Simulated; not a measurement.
# Tl4Mn4O12, PBE +U: a self-consistent calculation at fixed positions

Program: an electronic-structure code (development build), plane waves with its own PAW datasets. The cell is a known structure type with other elements put in, at an estimated volume. It was generated, and needn't be a real material.

## Input

Lengths are in Å, energies in eV and positions fractional. Keys for the starting density, mixing and convergence are left out.

```yaml
crystal:
  lattice:
    - [11.29207365, 0.0, 0.0]
    - [-2.82301791, 4.88961903, 0.0]
    - [-2.82301791, 1.62987301, 4.68257097]
  atoms:
    - { symbol: Tl, position: [0.0, 0.0, 0.0] }
    - { symbol: Tl, position: [0.5, 0.0, 0.0] }
    - { symbol: Tl, position: [0.25, 0.5, 0.5] }
    - { symbol: Tl, position: [0.75, 0.5, 0.5] }
    - { symbol: Mn, position: [0.110335, 0.77933, 0.66201] }
    - { symbol: Mn, position: [0.610335, 0.77933, 0.66201] }
    - { symbol: Mn, position: [0.360335, 0.27933, 0.16201] }
    - { symbol: Mn, position: [0.860335, 0.27933, 0.16201] }
    - { symbol: O, position: [0.20013, 0.06504, 0.85768] }
    - { symbol: O, position: [0.70013, 0.06504, 0.85768] }
    - { symbol: O, position: [0.46748, 0.47754, 0.85768] }
    - { symbol: O, position: [0.96748, 0.47754, 0.85768] }
    - { symbol: O, position: [0.26123, 0.59974, 0.85768] }
    - { symbol: O, position: [0.76123, 0.59974, 0.85768] }
    - { symbol: O, position: [0.21748, 0.09974, 0.35768] }
    - { symbol: O, position: [0.71748, 0.09974, 0.35768] }
    - { symbol: O, position: [0.01123, 0.56504, 0.35768] }
    - { symbol: O, position: [0.51123, 0.56504, 0.35768] }
    - { symbol: O, position: [0.45013, 0.97754, 0.35768] }
    - { symbol: O, position: [0.95013, 0.97754, 0.35768] }
kpoints:
  mp_grid: { grid: [2, 4, 4], shift: [0.0, 0.0, 0.5] }
magnetization:
  spin_polarized: true
scf:
  occupations: { method: fermi_dirac }
hamiltonian:
  pseudopotentials: { kind: paw }
  xc: pbe
  hubbard:
    projectors: all-electron-ortho-atomic
    sites: [{ species: Mn, l: d, u_eff: 6.04 }]
basis:
  ecutwfc: 420
```

## Result

- Free energy: -68160.7525 eV per cell, -3408.0376 eV per atom (its zero depends on the PAW datasets)
- Energy extrapolated to zero smearing: -68160.6785 eV per cell
- Valence electrons: 184
- k-points at the start of the run: 16 (the crystal's symmetry wasn't imposed)
- Spin: collinear
- Total spin moment of the cell: about 15.6 μB

Electrons near each atom are the smooth valence density's integral over a sphere (radii in Å: Tl 1.40, Mn 1.40, O 0.95). The spheres may overlap, only waves up to 11 Å⁻¹ are summed, and the values aren't ionic charges. The spin moments are the program's own, from other spheres that don't overlap.

| Atom | Electrons | Spin moment, μB |
|---|---|---|
| Tl 1 | 11.11 | 0.02 |
| Tl 2 | 11.11 | 0.02 |
| Tl 3 | 11.11 | 0.02 |
| Tl 4 | 11.11 | 0.02 |
| Mn 5 | 14.66 | 3.67 |
| Mn 6 | 14.66 | 3.67 |
| Mn 7 | 14.66 | 3.67 |
| Mn 8 | 14.66 | 3.67 |
| O 9 | 5.59 | -0.15 |
| O 10 | 5.59 | -0.15 |
| O 11 | 5.59 | -0.15 |
| O 12 | 5.59 | -0.15 |
| O 13 | 5.59 | -0.15 |
| O 14 | 5.59 | -0.15 |
| O 15 | 5.59 | -0.15 |
| O 16 | 5.59 | -0.15 |
| O 17 | 5.59 | -0.15 |
| O 18 | 5.59 | -0.15 |
| O 19 | 5.59 | -0.15 |
| O 20 | 5.59 | -0.15 |

Long-wave Fourier components of the smooth valence density, as its integral over the cell times exp(-iG·r), in electrons:

| h k l | d, Å | Re | Im |
|---|---|---|---|
| 0 1 1 | 4.013 | -20.9 | -30.4 |
| 2 0 -1 | 4.013 | -20.9 | 30.4 |
| 2 -1 0 | 4.013 | -20.9 | -30.4 |
| 0 1 -1 | 2.852 | 46.6 | -14.2 |
| 2 0 1 | 2.852 | 46.6 | 14.2 |
| 2 -1 -2 | 2.852 | 46.6 | -14.2 |
| 2 1 0 | 2.823 | 46.0 | 0.00 |
| 2 -2 -1 | 2.823 | 46.0 | 0.00 |
| 4 -1 -1 | 2.823 | 46.0 | 0.00 |
| 2 1 1 | 2.418 | 16.9 | -13.4 |
| 2 1 -1 | 2.418 | -16.9 | -13.4 |
| 2 -2 0 | 2.418 | 16.9 | -13.4 |
| 2 -2 -2 | 2.418 | -16.9 | -13.4 |
| 4 -1 0 | 2.418 | -16.9 | 13.4 |

This state isn't known to be the ground state.
